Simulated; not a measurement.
# O4Si2, PBE: a self-consistent calculation at fixed positions

Program: an electronic-structure code (development build), plane waves with its own PAW datasets. The cell matches entry 1532514 of the Crystallography Open Database, at 0.970 times its volume per atom.

## Input

Lengths are in Å, energies in eV and positions fractional. Keys for the starting density, mixing and convergence are left out.

```yaml
crystal:
  lattice:
    - [4.18114551, 0.0, 0.0]
    - [0.0, 4.18114551, 0.0]
    - [0.0, 0.0, 2.66206064]
  atoms:
    - { symbol: O, position: [0.3069, 0.3069, 0.0] }
    - { symbol: O, position: [0.1931, 0.8069, 0.5] }
    - { symbol: O, position: [0.6931, 0.6931, 0.0] }
    - { symbol: O, position: [0.8069, 0.1931, 0.5] }
    - { symbol: Si, position: [0.0, 0.0, 0.0] }
    - { symbol: Si, position: [0.5, 0.5, 0.5] }
kpoints:
  mp_grid: { grid: [4, 4, 7], shift: [0.5, 0.5, 0.0] }
magnetization:
  spin_polarized: false
scf:
  occupations: { method: fermi_dirac }
  lower_state_search: "off"
hamiltonian:
  pseudopotentials: { kind: paw }
  xc: pbe
basis:
  ecutwfc: 420
```

## Result

- Free energy: -3546.9581 eV per cell, -591.1597 eV per atom (its zero depends on the PAW datasets)
- Energy extrapolated to zero smearing: -3546.9581 eV per cell
- Valence electrons: 32
- k-points at the start of the run: 12
- Spin: not polarised

Electrons near each atom are the smooth valence density's integral over a sphere (radii in Å: O 0.95, Si 1.40). The spheres may overlap, only waves up to 11 Å⁻¹ are summed, and the values aren't ionic charges.

| Atom | Electrons |
|---|---|
| O 1 | 6.00 |
| O 2 | 6.00 |
| O 3 | 6.00 |
| O 4 | 6.00 |
| Si 5 | 6.57 |
| Si 6 | 6.57 |

Long-wave Fourier components of the smooth valence density, as its integral over the cell times exp(-iG·r), in electrons:

| h k l | d, Å | Re | Im |
|---|---|---|---|
| 1 1 0 | 2.957 | 3.88 | 0.00 |
| 1 -1 0 | 2.957 | 3.88 | 0.00 |
| 0 1 1 | 2.246 | -4.50 | 0.00 |
| 0 1 -1 | 2.246 | -4.50 | 0.00 |
| 1 0 1 | 2.246 | -4.50 | 0.00 |
| 1 0 -1 | 2.246 | -4.50 | 0.00 |
| 0 2 0 | 2.091 | -9.47 | 0.00 |
| 2 0 0 | 2.091 | -9.47 | 0.00 |
| 1 1 1 | 1.978 | -10.7 | 0.00 |
| 1 1 -1 | 1.978 | -10.7 | 0.00 |
| 1 -1 1 | 1.978 | 10.7 | 0.00 |
| 1 -1 -1 | 1.978 | 10.7 | 0.00 |
| 1 2 0 | 1.870 | 6.97 | 0.00 |
| 1 -2 0 | 1.870 | -6.97 | 0.00 |

This state isn't known to be the ground state.
